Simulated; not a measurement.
# Au4Yb4Mg4, LDA: a self-consistent calculation at fixed positions

Program: an electronic-structure code (development build), plane waves with its own PAW datasets. The cell is strained, with displaced atoms. It was generated, and needn't be a real material.

## Input

Lengths are in Å, energies in eV and positions fractional. Keys for the starting density, mixing and convergence are left out.

```yaml
crystal:
  lattice:
    - [7.457195, 0.124232, -0.226959]
    - [0.073388, 4.406306, 0.107232]
    - [-0.265749, 0.212546, 8.518448]
  atoms:
    - { symbol: Au, position: [0.261797, 0.284328, 0.374594] }
    - { symbol: Au, position: [0.242263, 0.764036, 0.883304] }
    - { symbol: Au, position: [0.782881, 0.221448, 0.131512] }
    - { symbol: Au, position: [0.749364, 0.765986, 0.640691] }
    - { symbol: Yb, position: [0.062691, 0.222577, 0.668676] }
    - { symbol: Yb, position: [0.472606, 0.746342, 0.198292] }
    - { symbol: Yb, position: [0.554663, 0.284072, 0.821184] }
    - { symbol: Yb, position: [0.970395, 0.768275, 0.324862] }
    - { symbol: Mg, position: [0.142197, 0.195914, 0.066108] }
    - { symbol: Mg, position: [0.349038, 0.739454, 0.567771] }
    - { symbol: Mg, position: [0.62965, 0.218109, 0.437159] }
    - { symbol: Mg, position: [0.858579, 0.759355, 0.915496] }
kpoints:
  mp_grid: { grid: [3, 4, 2], shift: [0.5, 0.0, 0.5] }
magnetization:
  spin_polarized: false
scf:
  occupations: { method: fermi_dirac }
  lower_state_search: "off"
hamiltonian:
  pseudopotentials: { kind: paw }
  xc: lda
basis:
  ecutwfc: 420
```

## Result

- Free energy: -113316.2454 eV per cell, -9443.0205 eV per atom (its zero depends on the PAW datasets)
- Energy extrapolated to zero smearing: -113316.0222 eV per cell
- Valence electrons: 212
- k-points at the start of the run: 12
- Spin: not polarised

Electrons near each atom are the smooth valence density's integral over a sphere (radii in Å: Au 1.40, Yb 1.40, Mg 1.40). The spheres may overlap, only waves up to 11 Å⁻¹ are summed, and the values aren't ionic charges.

| Atom | Electrons |
|---|---|
| Au 1 | 17.95 |
| Au 2 | 17.90 |
| Au 3 | 17.90 |
| Au 4 | 17.94 |
| Yb 5 | 22.06 |
| Yb 6 | 22.03 |
| Yb 7 | 22.02 |
| Yb 8 | 22.06 |
| Mg 9 | 9.05 |
| Mg 10 | 9.04 |
| Mg 11 | 9.04 |
| Mg 12 | 9.14 |

Long-wave Fourier components of the smooth valence density, as its integral over the cell times exp(-iG·r), in electrons:

| h k l | d, Å | Re | Im |
|---|---|---|---|
| 0 0 1 | 8.498 | -3.39 | -0.27 |
| 1 0 0 | 7.443 | 2.52 | -1.86 |
| 1 0 -1 | 5.782 | -8.65 | 4.25 |
| 1 0 1 | 5.433 | -11.7 | 4.10 |
| 0 1 0 | 4.400 | 7.67 | 1.69 |
| 0 0 2 | 4.249 | -31.2 | 3.54 |
| 0 1 1 | 3.991 | 14.6 | -1.23 |
| 1 1 0 | 3.848 | 9.98 | 3.30 |
| 0 1 -1 | 3.829 | -11.9 | 2.17 |
| 1 0 -2 | 3.794 | -16.2 | -0.98 |
| 1 -1 0 | 3.730 | 12.2 | 3.51 |
| 2 0 0 | 3.721 | 1.53 | -6.05 |
| 1 0 2 | 3.594 | 24.2 | -11.3 |
| 1 1 1 | 3.522 | 27.0 | -5.71 |

This state isn't known to be the ground state.
